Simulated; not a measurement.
# PrAg4Br8, PBE: a self-consistent calculation at fixed positions

Program: an electronic-structure code (development build), plane waves with its own PAW datasets. The cell is disordered. It was generated, and needn't be a real material.

## Input

Lengths are in Å, energies in eV and positions fractional. Keys for the starting density, mixing and convergence are left out.

```yaml
crystal:
  lattice:
    - [7.644082, 2.552272, -1.578327]
    - [1.096994, 6.730651, 1.521484]
    - [0.250414, 0.991811, 7.192683]
  atoms:
    - { symbol: Pr, position: [0.983128, 0.1811, 0.349591] }
    - { symbol: Ag, position: [0.97902, 0.72556, 0.248518] }
    - { symbol: Ag, position: [0.196462, 0.97266, 0.021993] }
    - { symbol: Ag, position: [0.774614, 0.349189, 0.834541] }
    - { symbol: Ag, position: [0.50834, 0.158935, 0.99865] }
    - { symbol: Br, position: [0.668519, 0.698061, 0.406218] }
    - { symbol: Br, position: [0.350223, 0.665131, 0.471329] }
    - { symbol: Br, position: [0.050369, 0.643457, 0.730581] }
    - { symbol: Br, position: [0.704229, 0.742236, 0.93458] }
    - { symbol: Br, position: [0.391211, 0.409598, 0.247882] }
    - { symbol: Br, position: [0.408216, 0.653829, 0.858731] }
    - { symbol: Br, position: [0.348106, 0.153531, 0.61976] }
    - { symbol: Br, position: [0.692805, 0.109677, 0.60795] }
kpoints:
  mp_grid: { grid: [3, 3, 3], shift: [0.5, 0.5, 0.5] }
magnetization:
  spin_polarized: false
scf:
  occupations: { method: fermi_dirac }
  lower_state_search: "off"
hamiltonian:
  pseudopotentials: { kind: paw }
  xc: pbe
basis:
  ecutwfc: 420
```

## Result

- Free energy: -59560.1239 eV per cell, -4581.5480 eV per atom (its zero depends on the PAW datasets)
- Energy extrapolated to zero smearing: -59559.7146 eV per cell
- Valence electrons: 145
- k-points at the start of the run: 14
- Spin: not polarised

Electrons near each atom are the smooth valence density's integral over a sphere (radii in Å: Pr 1.40, Ag 1.40, Br 1.40). The spheres may overlap, only waves up to 11 Å⁻¹ are summed, and the values aren't ionic charges.

| Atom | Electrons |
|---|---|
| Pr 1 | 10.22 |
| Ag 2 | 17.81 |
| Ag 3 | 17.83 |
| Ag 4 | 17.84 |
| Ag 5 | 17.80 |
| Br 6 | 6.01 |
| Br 7 | 6.04 |
| Br 8 | 5.98 |
| Br 9 | 6.04 |
| Br 10 | 6.02 |
| Br 11 | 6.01 |
| Br 12 | 6.07 |
| Br 13 | 6.07 |

Long-wave Fourier components of the smooth valence density, as its integral over the cell times exp(-iG·r), in electrons:

| h k l | d, Å | Re | Im |
|---|---|---|---|
| 1 0 0 | 7.164 | 1.44 | 3.11 |
| 0 0 1 | 6.482 | 26.1 | -2.75 |
| 1 1 0 | 6.136 | 9.94 | 3.07 |
| 1 0 -1 | 5.745 | 2.08 | 14.8 |
| 0 1 0 | 5.743 | 8.73 | -3.70 |
| 0 1 1 | 5.724 | 32.6 | -15.0 |
| 1 1 1 | 5.016 | 15.8 | 1.97 |
| 1 0 1 | 4.216 | -22.1 | -20.9 |
| 1 -1 -1 | 4.073 | -6.62 | -10.8 |
| 1 1 -1 | 4.050 | -11.3 | -10.6 |
| 2 1 0 | 4.024 | 6.77 | -12.6 |
| 1 -1 0 | 3.700 | -12.1 | -34.3 |
| 2 0 -1 | 3.633 | -5.77 | 18.7 |
| 0 1 -1 | 3.587 | -3.39 | -2.80 |

This state isn't known to be the ground state.
